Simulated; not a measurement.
# Rh3F9, r2SCAN: a self-consistent calculation at fixed positions

Program: an electronic-structure code (development build), plane waves with its own PAW datasets. The cell matches entry 1010417 of the Crystallography Open Database, at 1.032 times its volume per atom.

## Input

Lengths are in Å, energies in eV and positions fractional. Keys for the starting density, mixing and convergence are left out.

```yaml
crystal:
  lattice:
    - [4.93119949, 0.0, 0.0]
    - [-2.46559974, 4.27054002, 0.0]
    - [0.0, 0.0, 6.88144847]
  atoms:
    - { symbol: Rh, position: [0.0, 0.0, 0.0] }
    - { symbol: Rh, position: [0.3333, 0.6667, 0.667] }
    - { symbol: Rh, position: [0.6667, 0.3333, 0.333] }
    - { symbol: F, position: [0.667, 0.667, 0.5] }
    - { symbol: F, position: [0.333, 0.0, 0.5] }
    - { symbol: F, position: [0.0, 0.333, 0.5] }
    - { symbol: F, position: [0.167, 0.833, 0.167] }
    - { symbol: F, position: [0.167, 0.334, 0.167] }
    - { symbol: F, position: [0.666, 0.833, 0.167] }
    - { symbol: F, position: [0.833, 0.167, 0.833] }
    - { symbol: F, position: [0.334, 0.167, 0.833] }
    - { symbol: F, position: [0.833, 0.666, 0.833] }
kpoints:
  mp_grid: { grid: [4, 4, 3], shift: [0.0, 0.0, 0.0] }
magnetization:
  spin_polarized: false
scf:
  occupations: { method: fermi_dirac }
  lower_state_search: "off"
hamiltonian:
  pseudopotentials: { kind: paw }
  xc: r2scan
basis:
  ecutwfc: 500
```

## Result

- Free energy: -26522.2056 eV per cell, -2210.1838 eV per atom (its zero depends on the PAW datasets)
- Energy extrapolated to zero smearing: -26522.0770 eV per cell
- Valence electrons: 114
- k-points at the start of the run: 17
- Spin: not polarised

Electrons near each atom are the smooth valence density's integral over a sphere (radii in Å: Rh 1.40, F 0.96). The spheres may overlap, only waves up to 11 Å⁻¹ are summed, and the values aren't ionic charges.

| Atom | Electrons |
|---|---|
| Rh 1 | 18.01 |
| Rh 2 | 15.81 |
| Rh 3 | 15.81 |
| F 4 | 6.69 |
| F 5 | 6.69 |
| F 6 | 6.69 |
| F 7 | 6.75 |
| F 8 | 6.76 |
| F 9 | 6.75 |
| F 10 | 6.75 |
| F 11 | 6.76 |
| F 12 | 6.75 |

Long-wave Fourier components of the smooth valence density, as the integral over the cell of the density times exp(-iG·r), in electrons:

| h k l | d, Å | Re | Im |
|---|---|---|---|
| 0 0 1 | 6.881 | -0.02 | 0.00 |
| 1 -1 0 | 4.271 | 6.09 | 0.00 |
| 0 1 0 | 4.271 | 6.10 | 0.00 |
| 1 0 0 | 4.271 | 6.10 | 0.00 |
| 1 -1 1 | 3.629 | 11.7 | 0.00 |
| 1 -1 -1 | 3.629 | 29.6 | 0.00 |
| 0 1 1 | 3.629 | 11.7 | 0.00 |
| 0 1 -1 | 3.629 | 29.6 | 0.00 |
| 1 0 1 | 3.629 | 29.6 | 0.00 |
| 1 0 -1 | 3.629 | 11.7 | 0.00 |
| 0 0 2 | 3.441 | -0.27 | 0.00 |
| 1 -1 2 | 2.679 | 33.8 | 0.00 |
| 1 -1 -2 | 2.679 | -10.3 | 0.00 |
| 0 1 2 | 2.679 | 33.8 | 0.00 |

This state isn't known to be the ground state.
